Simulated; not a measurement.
# Ge4Ca2Be4, a composed functional: a self-consistent calculation at fixed positions

Program: an electronic-structure code (development build), plane waves with its own PAW datasets. The cell matches entry 7222659 of the Crystallography Open Database, at 1.017 times its volume per atom.

## Input

Lengths are in Å, energies in eV and positions fractional. Keys for the starting density, mixing and convergence are left out.

```yaml
crystal:
  lattice:
    - [4.042831, 0.0, 0.0]
    - [0.0, 4.042831, 0.0]
    - [0.0, 0.0, 9.976339]
  atoms:
    - { symbol: Ge, position: [0.25, 0.25, 0.368] }
    - { symbol: Ge, position: [0.75, 0.75, 0.632] }
    - { symbol: Ca, position: [0.25, 0.25, 0.749] }
    - { symbol: Ca, position: [0.75, 0.75, 0.251] }
    - { symbol: Be, position: [0.25, 0.25, 0.108] }
    - { symbol: Be, position: [0.75, 0.75, 0.892] }
    - { symbol: Ge, position: [0.75, 0.25, 0.0] }
    - { symbol: Ge, position: [0.25, 0.75, 0.0] }
    - { symbol: Be, position: [0.75, 0.25, 0.5] }
    - { symbol: Be, position: [0.25, 0.75, 0.5] }
kpoints:
  mp_grid: { grid: [5, 5, 2], shift: [0.5, 0.5, 0.0] }
magnetization:
  spin_polarized: false
scf:
  occupations: { method: methfessel_paxton, width: 0.1034 }
  lower_state_search: "off"
hamiltonian:
  pseudopotentials: { kind: paw }
  xc: { exchange: r2scan, correlation: pbe }
basis:
  ecutwfc: 500
```

## Result

- Free energy: -21228.9177 eV per cell, -2122.8918 eV per atom (its zero depends on the PAW datasets)
- Energy extrapolated to zero smearing: -21228.9174 eV per cell
- Valence electrons: 84
- k-points at the start of the run: 12
- Spin: not polarised

Electrons near each atom are the smooth valence density's integral over a sphere (radii in Å: Ge 1.40, Ca 1.40, Be 1.31). The spheres may overlap, only waves up to 11 Å⁻¹ are summed, and the values aren't ionic charges.

| Atom | Electrons |
|---|---|
| Ge 1 | 13.11 |
| Ge 2 | 13.11 |
| Ca 3 | 8.43 |
| Ca 4 | 8.43 |
| Be 5 | 2.10 |
| Be 6 | 2.10 |
| Ge 7 | 13.18 |
| Ge 8 | 13.18 |
| Be 9 | 1.81 |
| Be 10 | 1.81 |

Long-wave Fourier components of the smooth valence density, as its integral over the cell times exp(-iG·r), in electrons:

| h k l | d, Å | Re | Im |
|---|---|---|---|
| 0 0 1 | 9.976 | 7.80 | 0.00 |
| 0 0 2 | 4.988 | 9.51 | 0.00 |
| 0 1 1 | 3.747 | -4.18 | 0.00 |
| 0 1 -1 | 3.747 | 4.18 | 0.00 |
| 1 0 1 | 3.747 | -4.18 | 0.00 |
| 1 0 -1 | 3.747 | 4.18 | 0.00 |
| 0 0 3 | 3.325 | 35.0 | 0.00 |
| 0 1 2 | 3.141 | 18.5 | 0.00 |
| 0 1 -2 | 3.141 | -18.5 | 0.00 |
| 1 0 2 | 3.141 | 18.5 | 0.00 |
| 1 0 -2 | 3.141 | -18.5 | 0.00 |
| 1 1 0 | 2.859 | -10.6 | 0.00 |
| 1 -1 0 | 2.859 | 10.6 | 0.00 |
| 1 1 1 | 2.748 | 29.5 | 0.00 |

This state isn't known to be the ground state.
